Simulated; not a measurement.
# Pr4Au2P4O2, r2SCAN: a self-consistent calculation at fixed positions

Program: an electronic-structure code (development build), plane waves with its own PAW datasets. The cell matches entry 4333896 of the Crystallography Open Database, at 1.018 times its volume per atom.

## Input

Lengths are in Å, energies in eV and positions fractional. Keys for the starting density, mixing and convergence are left out.

```yaml
crystal:
  lattice:
    - [0.0, 4.252538, 0.0]
    - [7.562168, -2.126269, 0.0]
    - [-1.025027, 2.126269, -7.551999]
  atoms:
    - { symbol: Pr, position: [0.13209, 0.95247, 0.68829] }
    - { symbol: Pr, position: [0.86791, 0.04753, 0.31171] }
    - { symbol: Pr, position: [0.17322, 0.61468, 0.26824] }
    - { symbol: Pr, position: [0.82678, 0.38532, 0.73176] }
    - { symbol: Au, position: [0.4117, 0.69816, 0.87476] }
    - { symbol: Au, position: [0.5883, 0.30184, 0.12524] }
    - { symbol: P, position: [0.1487, 0.2689, 0.9715] }
    - { symbol: P, position: [0.8513, 0.7311, 0.0285] }
    - { symbol: P, position: [0.5495, 0.646, 0.547] }
    - { symbol: P, position: [0.4505, 0.354, 0.453] }
    - { symbol: O, position: [0.277, 0.9241, 0.3701] }
    - { symbol: O, position: [0.723, 0.0759, 0.6299] }
kpoints:
  mp_grid: { grid: [5, 3, 3], shift: [0.0, 0.0, 0.0] }
magnetization:
  spin_polarized: false
scf:
  occupations: { method: cold, width: 0.0702 }
hamiltonian:
  pseudopotentials: { kind: paw }
  xc: r2scan
basis:
  ecutwfc: 500
```

## Result

- Free energy: -58306.7260 eV per cell, -4858.8938 eV per atom (its zero depends on the PAW datasets)
- Energy extrapolated to zero smearing: -58306.7114 eV per cell
- Valence electrons: 122
- k-points at the start of the run: 23 (the crystal's symmetry wasn't imposed)
- Spin: not polarised

Electrons near each atom are the smooth valence density's integral over a sphere (radii in Å: Pr 1.40, Au 1.40, P 1.39, O 0.95). The spheres may overlap, only waves up to 11 Å⁻¹ are summed, and the values aren't ionic charges.

| Atom | Electrons |
|---|---|
| Pr 1 | 10.37 |
| Pr 2 | 10.37 |
| Pr 3 | 10.40 |
| Pr 4 | 10.40 |
| Au 5 | 18.08 |
| Au 6 | 18.08 |
| P 7 | 4.70 |
| P 8 | 4.70 |
| P 9 | 4.70 |
| P 10 | 4.70 |
| O 11 | 5.70 |
| O 12 | 5.70 |

Long-wave Fourier components of the smooth valence density, as its integral over the cell times exp(-iG·r), in electrons:

| h k l | d, Å | Re | Im |
|---|---|---|---|
| 0 0 1 | 7.552 | 6.21 | 0.00 |
| 0 1 0 | 7.494 | -2.64 | 0.00 |
| 0 1 -1 | 5.718 | -5.07 | 0.00 |
| 0 1 1 | 4.994 | -26.3 | 0.00 |
| 1 0 0 | 3.986 | -10.4 | 0.01 |
| 1 -1 1 | 3.986 | -10.4 | 0.01 |
| 1 0 1 | 3.913 | -11.6 | -0.01 |
| 1 -1 0 | 3.913 | -11.6 | -0.01 |
| 0 0 2 | 3.776 | -15.9 | 0.00 |
| 0 2 0 | 3.747 | -8.76 | 0.00 |
| 0 1 -2 | 3.571 | 22.3 | 0.00 |
| 0 2 -1 | 3.552 | -24.4 | 0.00 |
| 1 0 -1 | 3.234 | -11.9 | 0.00 |
| 1 -1 2 | 3.234 | -11.9 | 0.01 |

This state isn't known to be the ground state.
